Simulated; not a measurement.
# Cu2CaS2, ωPBEh: a self-consistent calculation at fixed positions

Program: an electronic-structure code (development build), plane waves with its own PAW datasets. The cell is strained, with displaced atoms. It was generated, and needn't be a real material.

## Input

Lengths are in Å, energies in eV and positions fractional. Keys for the starting density, mixing and convergence are left out.

```yaml
crystal:
  lattice:
    - [1.996357, 3.462349, 0.039161]
    - [-2.012092, 3.471433, 0.029749]
    - [0.015582, 0.065868, 6.541691]
  atoms:
    - { symbol: Cu, position: [0.325996, 0.359278, 0.369383], spin: 1.0 }
    - { symbol: Cu, position: [0.693223, 0.663786, 0.617003], spin: 1.0 }
    - { symbol: Ca, position: [0.00631, 0.998087, 0.003913] }
    - { symbol: S, position: [0.282545, 0.387924, 0.71899] }
    - { symbol: S, position: [0.760656, 0.593076, 0.236206] }
kpoints:
  mp_grid: { grid: [3, 3, 2], shift: [0, 0, 0] }
magnetization:
  spin_polarized: true
scf:
  occupations: { method: cold, width: 0.1986 }
hamiltonian:
  pseudopotentials: { kind: paw }
  xc: wpbeh
basis:
  ecutwfc: 420
```

## Result

The hybrid ran on the mesh above. Its free energy and density were then corrected to a 5×5×3 mesh, by adding the change that a PBE run showed between the two meshes.

- Free energy: -16878.8821 eV per cell, -3375.7764 eV per atom (its zero depends on the PAW datasets)
- Valence electrons: 60
- k-points at the start of the run: 10
- Spin: collinear, with every site's spin moment under 0.01 μB

Electrons near each atom are the smooth valence density's integral over a sphere (radii in Å: Cu 1.40, Ca 1.40, S 1.32). The spheres may overlap, only waves up to 11 Å⁻¹ are summed, and the values aren't ionic charges.

| Atom | Electrons |
|---|---|
| Cu 1 | 18.69 |
| Cu 2 | 18.62 |
| Ca 3 | 8.44 |
| S 4 | 5.54 |
| S 5 | 5.56 |

Long-wave Fourier components of the smooth valence density, as its integral over the cell times exp(-iG·r), in electrons:

| h k l | d, Å | Re | Im |
|---|---|---|---|
| 0 0 1 | 6.541 | -17.5 | -1.36 |
| 0 1 0 | 3.477 | -16.9 | 1.06 |
| 1 1 0 | 3.466 | -13.1 | 2.19 |
| 1 0 0 | 3.463 | -6.65 | 0.60 |
| 0 0 2 | 3.270 | 0.56 | -1.98 |
| 1 1 1 | 3.088 | 29.7 | -3.18 |
| 1 0 1 | 3.079 | 0.81 | -0.15 |
| 0 1 1 | 3.078 | 4.30 | 0.79 |
| 0 1 -1 | 3.063 | 31.4 | -2.88 |
| 1 0 -1 | 3.043 | 27.6 | -1.39 |
| 1 1 -1 | 3.038 | 3.36 | 0.17 |
| 1 1 2 | 2.403 | -16.1 | 1.14 |
| 1 0 2 | 2.395 | 28.2 | 0.15 |
| 0 1 2 | 2.389 | 27.7 | 0.89 |

This state isn't known to be the ground state.
